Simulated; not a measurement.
# O4PrBi2I, PBE +U: a self-consistent calculation at fixed positions

Program: an electronic-structure code (development build), plane waves with its own PAW datasets. The cell is a known structure type with other elements put in, at an estimated volume. It was generated, and needn't be a real material.

## Input

Lengths are in Å, energies in eV and positions fractional. Keys for the starting density, mixing and convergence are left out.

```yaml
crystal:
  lattice:
    - [3.939688, 0.0, 0.0]
    - [0.0, 3.939688, 0.0]
    - [0.0, 0.0, 9.637306]
  atoms:
    - { symbol: O, position: [0.5, 0.0, 0.855], spin: 0.0 }
    - { symbol: O, position: [0.0, 0.5, 0.855], spin: 0.0 }
    - { symbol: O, position: [0.5, 0.0, 0.145], spin: 0.0 }
    - { symbol: O, position: [0.0, 0.5, 0.145], spin: 0.0 }
    - { symbol: Pr, position: [0.0, 0.0, 0.0], spin: 2.0 }
    - { symbol: Bi, position: [0.5, 0.5, 0.7403], spin: 0.0 }
    - { symbol: Bi, position: [0.5, 0.5, 0.2597], spin: 0.0 }
    - { symbol: I, position: [0.0, 0.0, 0.5], spin: 0.0 }
kpoints:
  mp_grid: { grid: [5, 5, 2], shift: [0.5, 0.5, 0.5] }
magnetization:
  spin_polarized: true
scf:
  occupations: { method: fermi_dirac }
hamiltonian:
  pseudopotentials: { kind: paw }
  xc: pbe
  hubbard:
    projectors: atomic
    sites:
      - { species: Pr, l: f, u_eff: 2.52 }
      - { species: O, l: p, u_eff: 6.95 }
    double_counting: amf
basis:
  ecutwfc: 420
```

## Result

- Free energy: -41516.6979 eV per cell, -5189.5872 eV per atom (its zero depends on the PAW datasets)
- Energy extrapolated to zero smearing: -41516.6972 eV per cell
- Valence electrons: 84
- k-points at the start of the run: 25 (the crystal's symmetry wasn't imposed)
- Spin: collinear
- Total spin moment of the cell: about 2.0 μB

Electrons near each atom are the smooth valence density's integral over a sphere (radii in Å: O 0.95, Pr 1.40, Bi 1.40, I 1.40). The spheres may overlap, only waves up to 11 Å⁻¹ are summed, and the values aren't ionic charges. The spin moments are the program's own, from other spheres that don't overlap.

| Atom | Electrons | Spin moment, μB |
|---|---|---|
| O 1 | 5.69 | 0.00 |
| O 2 | 5.69 | 0.00 |
| O 3 | 5.69 | 0.00 |
| O 4 | 5.69 | 0.00 |
| Pr 5 | 10.54 | 1.87 |
| Bi 6 | 12.70 | 0.00 |
| Bi 7 | 12.70 | 0.00 |
| I 8 | 15.12 | 0.00 |

Long-wave Fourier components of the smooth valence density, as its integral over the cell times exp(-iG·r), in electrons:

| h k l | d, Å | Re | Im |
|---|---|---|---|
| 0 0 1 | 9.637 | 8.43 | 0.00 |
| 0 0 2 | 4.819 | -4.93 | 0.00 |
| 0 1 0 | 3.940 | 0.40 | 0.00 |
| 1 0 0 | 3.940 | 0.40 | 0.00 |
| 0 1 1 | 3.647 | -3.30 | 0.00 |
| 0 1 -1 | 3.647 | -3.29 | 0.00 |
| 1 0 1 | 3.647 | -3.30 | 0.00 |
| 1 0 -1 | 3.647 | -3.29 | 0.00 |
| 0 0 3 | 3.212 | -18.7 | 0.00 |
| 0 1 2 | 3.050 | 31.9 | 0.00 |
| 0 1 -2 | 3.050 | 31.9 | 0.00 |
| 1 0 2 | 3.050 | 31.9 | 0.00 |
| 1 0 -2 | 3.050 | 31.9 | 0.00 |
| 1 1 0 | 2.786 | 11.7 | 0.00 |

This state isn't known to be the ground state. An open f shell has many self-consistent states, and a run often ends in a higher one.
